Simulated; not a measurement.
# KNi2In9, a composed functional: a self-consistent calculation at fixed positions

Program: an electronic-structure code (development build), plane waves with its own PAW datasets. The cell is strained, with displaced atoms. It was generated, and needn't be a real material.

## Input

Lengths are in Å, energies in eV and positions fractional. Keys for the starting density, mixing and convergence are left out.

```yaml
crystal:
  lattice:
    - [4.329385, 7.761071, -0.030709]
    - [-4.261909, 7.722114, -0.002578]
    - [-0.013561, -0.009264, 4.253739]
  atoms:
    - { symbol: K, position: [0.982855, 0.013659, 0.02361] }
    - { symbol: Ni, position: [0.345483, 0.326212, 0.045699] }
    - { symbol: Ni, position: [0.644927, 0.675232, 0.996246] }
    - { symbol: In, position: [0.18611, 0.223219, 0.527246] }
    - { symbol: In, position: [0.77143, 0.420963, 0.527503] }
    - { symbol: In, position: [0.547564, 0.233055, 0.507556] }
    - { symbol: In, position: [0.833704, 0.759103, 0.468307] }
    - { symbol: In, position: [0.241682, 0.538942, 0.490627] }
    - { symbol: In, position: [0.401604, 0.798059, 0.491721] }
    - { symbol: In, position: [0.010178, 0.498775, 0.056357] }
    - { symbol: In, position: [0.512747, 0.50324, 0.990915] }
    - { symbol: In, position: [0.472558, 0.036904, 0.967802] }
kpoints:
  mp_grid: { grid: [3, 3, 4], shift: [0.0, 0.5, 0.5] }
magnetization:
  spin_polarized: false
scf:
  occupations: { method: fermi_dirac }
  lower_state_search: "off"
hamiltonian:
  pseudopotentials: { kind: paw }
  xc:
    exchange: { pbe: { weight: 1.0, kappa: 1.259, mu: 0.1563 } }
    correlation: { pbe: { weight: 1.0, beta: 0.0798 } }
basis:
  ecutwfc: 420
```

## Result

- Free energy: -63037.1600 eV per cell, -5253.0967 eV per atom (its zero depends on the PAW datasets)
- Energy extrapolated to zero smearing: -63037.0717 eV per cell
- Valence electrons: 162
- k-points at the start of the run: 18
- Spin: not polarised

Electrons near each atom are the smooth valence density's integral over a sphere (radii in Å: K 1.40, Ni 1.38, In 1.40). The spheres may overlap, only waves up to 11 Å⁻¹ are summed, and the values aren't ionic charges.

| Atom | Electrons |
|---|---|
| K 1 | 7.82 |
| Ni 2 | 18.12 |
| Ni 3 | 17.63 |
| In 4 | 11.50 |
| In 5 | 11.47 |
| In 6 | 11.63 |
| In 7 | 11.44 |
| In 8 | 11.62 |
| In 9 | 11.41 |
| In 10 | 11.63 |
| In 11 | 11.66 |
| In 12 | 11.67 |

Long-wave Fourier components of the smooth valence density, as its integral over the cell times exp(-iG·r), in electrons:

| h k l | d, Å | Re | Im |
|---|---|---|---|
| 1 1 0 | 7.741 | -26.7 | 1.00 |
| 1 0 0 | 7.540 | -32.0 | -5.64 |
| 0 1 0 | 7.484 | -34.1 | -6.19 |
| 2 1 0 | 4.441 | 17.6 | 5.81 |
| 1 2 0 | 4.407 | 24.1 | 0.00 |
| 1 -1 0 | 4.295 | 26.1 | -5.10 |
| 0 0 1 | 4.254 | 7.54 | -5.06 |
| 2 2 0 | 3.871 | -8.64 | -9.30 |
| 2 0 0 | 3.770 | 4.95 | 7.39 |
| 0 2 0 | 3.742 | -6.44 | -0.54 |
| 1 1 -1 | 3.735 | -17.2 | -4.88 |
| 1 1 1 | 3.721 | -3.05 | 1.85 |
| 1 0 -1 | 3.717 | -11.1 | 6.67 |
| 0 1 1 | 3.704 | -4.37 | 4.97 |

This state isn't known to be the ground state.
